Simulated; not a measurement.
# RbAg2Sn2, PBEsol: a self-consistent calculation at fixed positions

Program: an electronic-structure code (development build), plane waves with its own PAW datasets. The cell is a known structure type with other elements put in, at an estimated volume, with no exact symmetry. It was generated, and needn't be a real material.

## Input

Lengths are in Å, energies in eV and positions fractional. Keys for the starting density, mixing and convergence are left out.

```yaml
crystal:
  lattice:
    - [0.01662035, 4.90397666, -0.01832197]
    - [4.96773745, 0.01662035, -0.00080765]
    - [2.49313191, 2.48191607, -5.83933894]
  atoms:
    - { symbol: Rb, position: [0.002755, 0.992638, 0.014687] }
    - { symbol: Ag, position: [0.75223, 0.233465, 0.515195] }
    - { symbol: Ag, position: [0.260673, 0.738508, 0.509951] }
    - { symbol: Sn, position: [0.374191, 0.381783, 0.249771] }
    - { symbol: Sn, position: [0.632343, 0.627199, 0.746835] }
kpoints:
  mp_grid: { grid: [4, 4, 3], shift: [0.0, 0.5, 0.5] }
magnetization:
  spin_polarized: false
scf:
  occupations: { method: fermi_dirac }
  lower_state_search: "off"
hamiltonian:
  pseudopotentials: { kind: paw }
  xc: pbesol
basis:
  ecutwfc: 420
```

## Result

- Free energy: -30161.3217 eV per cell, -6032.2643 eV per atom (its zero depends on the PAW datasets)
- Energy extrapolated to zero smearing: -30161.2777 eV per cell
- Valence electrons: 75
- k-points at the start of the run: 24
- Spin: not polarised

Electrons near each atom are the smooth valence density's integral over a sphere (radii in Å: Rb 1.40, Ag 1.40, Sn 1.40). The spheres may overlap, only waves up to 11 Å⁻¹ are summed, and the values aren't ionic charges.

| Atom | Electrons |
|---|---|
| Rb 1 | 7.48 |
| Ag 2 | 18.01 |
| Ag 3 | 18.01 |
| Sn 4 | 12.20 |
| Sn 5 | 12.24 |

Long-wave Fourier components of the smooth valence density, as its integral over the cell times exp(-iG·r), in electrons:

| h k l | d, Å | Re | Im |
|---|---|---|---|
| 0 0 1 | 5.830 | -26.9 | 2.02 |
| 0 1 1 | 4.571 | -8.66 | -0.03 |
| 0 1 0 | 4.570 | -8.77 | 0.76 |
| 1 0 1 | 4.532 | -8.98 | -0.56 |
| 1 0 0 | 4.508 | -9.43 | 0.24 |
| 1 1 1 | 3.502 | -4.58 | -0.13 |
| 1 -1 0 | 3.478 | -4.39 | 3.40 |
| 0 1 2 | 3.061 | 15.8 | -0.65 |
| 0 1 -1 | 3.061 | 15.0 | 0.00 |
| 1 0 2 | 3.057 | 15.9 | -0.88 |
| 1 0 -1 | 3.035 | 17.2 | -0.01 |
| 1 1 2 | 3.009 | 29.1 | -3.42 |
| 1 1 0 | 2.994 | 29.1 | 1.32 |
| 1 -1 1 | 2.994 | 29.2 | -5.83 |

This state isn't known to be the ground state.
